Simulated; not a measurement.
# Hg6Tl2Re2, a composed functional: a self-consistent calculation at fixed positions

Program: an electronic-structure code (development build), plane waves with its own PAW datasets. The cell is a known structure type with other elements put in, at an estimated volume. It was generated, and needn't be a real material.

## Input

Lengths are in Å, energies in eV and positions fractional. Keys for the starting density, mixing and convergence are left out.

```yaml
crystal:
  lattice:
    - [3.934173, 0.0, 0.0]
    - [1.967087, -6.330829, 0.0]
    - [0.0, 0.0, -10.085945]
  atoms:
    - { symbol: Hg, position: [0.9224, 0.1552, 0.75] }
    - { symbol: Hg, position: [0.0776, 0.8448, 0.25] }
    - { symbol: Tl, position: [0.2489, 0.5022, 0.75] }
    - { symbol: Tl, position: [0.7511, 0.4978, 0.25] }
    - { symbol: Hg, position: [0.6436, 0.7128, 0.9435] }
    - { symbol: Hg, position: [0.3564, 0.2872, 0.4435] }
    - { symbol: Hg, position: [0.3564, 0.2872, 0.0565] }
    - { symbol: Hg, position: [0.6436, 0.7128, 0.5565] }
    - { symbol: Re, position: [0.0, 0.0, 0.0] }
    - { symbol: Re, position: [0.0, 0.0, 0.5] }
kpoints:
  mp_grid: { grid: [5, 3, 2], shift: [0.0, 0.0, 0.0] }
magnetization:
  spin_polarized: false
scf:
  occupations: { method: fermi_dirac, width: 0.0127 }
  lower_state_search: "off"
hamiltonian:
  pseudopotentials: { kind: paw }
  xc: { exchange: rpw86, correlation: lda }
basis:
  ecutwfc: 420
```

## Result

- Free energy: -129231.6874 eV per cell, -12923.1687 eV per atom (its zero depends on the PAW datasets)
- Energy extrapolated to zero smearing: -129231.6827 eV per cell
- Valence electrons: 176
- k-points at the start of the run: 16
- Spin: not polarised

Electrons near each atom are the smooth valence density's integral over a sphere (radii in Å: Hg 1.40, Tl 1.40, Re 1.40). The spheres may overlap, only waves up to 11 Å⁻¹ are summed, and the values aren't ionic charges.

| Atom | Electrons |
|---|---|
| Hg 1 | 18.71 |
| Hg 2 | 18.71 |
| Tl 3 | 11.33 |
| Tl 4 | 11.33 |
| Hg 5 | 18.68 |
| Hg 6 | 18.68 |
| Hg 7 | 18.68 |
| Hg 8 | 18.68 |
| Re 9 | 13.47 |
| Re 10 | 13.47 |

Long-wave Fourier components of the smooth valence density, as its integral over the cell times exp(-iG·r), in electrons:

| h k l | d, Å | Re | Im |
|---|---|---|---|
| 0 1 0 | 6.331 | 7.45 | 0.00 |
| 0 1 1 | 5.362 | 4.87 | 0.00 |
| 0 1 -1 | 5.362 | -4.87 | 0.00 |
| 0 0 2 | 5.043 | 20.9 | 0.00 |
| 0 1 2 | 3.945 | 10.9 | 0.00 |
| 0 1 -2 | 3.945 | 10.9 | 0.00 |
| 1 0 0 | 3.757 | 9.85 | 0.00 |
| 1 1 0 | 3.757 | 9.85 | 0.00 |
| 1 0 1 | 3.521 | -12.4 | 0.00 |
| 1 0 -1 | 3.521 | 12.4 | 0.00 |
| 1 1 1 | 3.521 | 12.4 | 0.00 |
| 1 1 -1 | 3.521 | -12.4 | 0.00 |
| 0 2 0 | 3.165 | -24.4 | 0.00 |
| 0 2 1 | 3.020 | 31.6 | 0.00 |

This state isn't known to be the ground state.
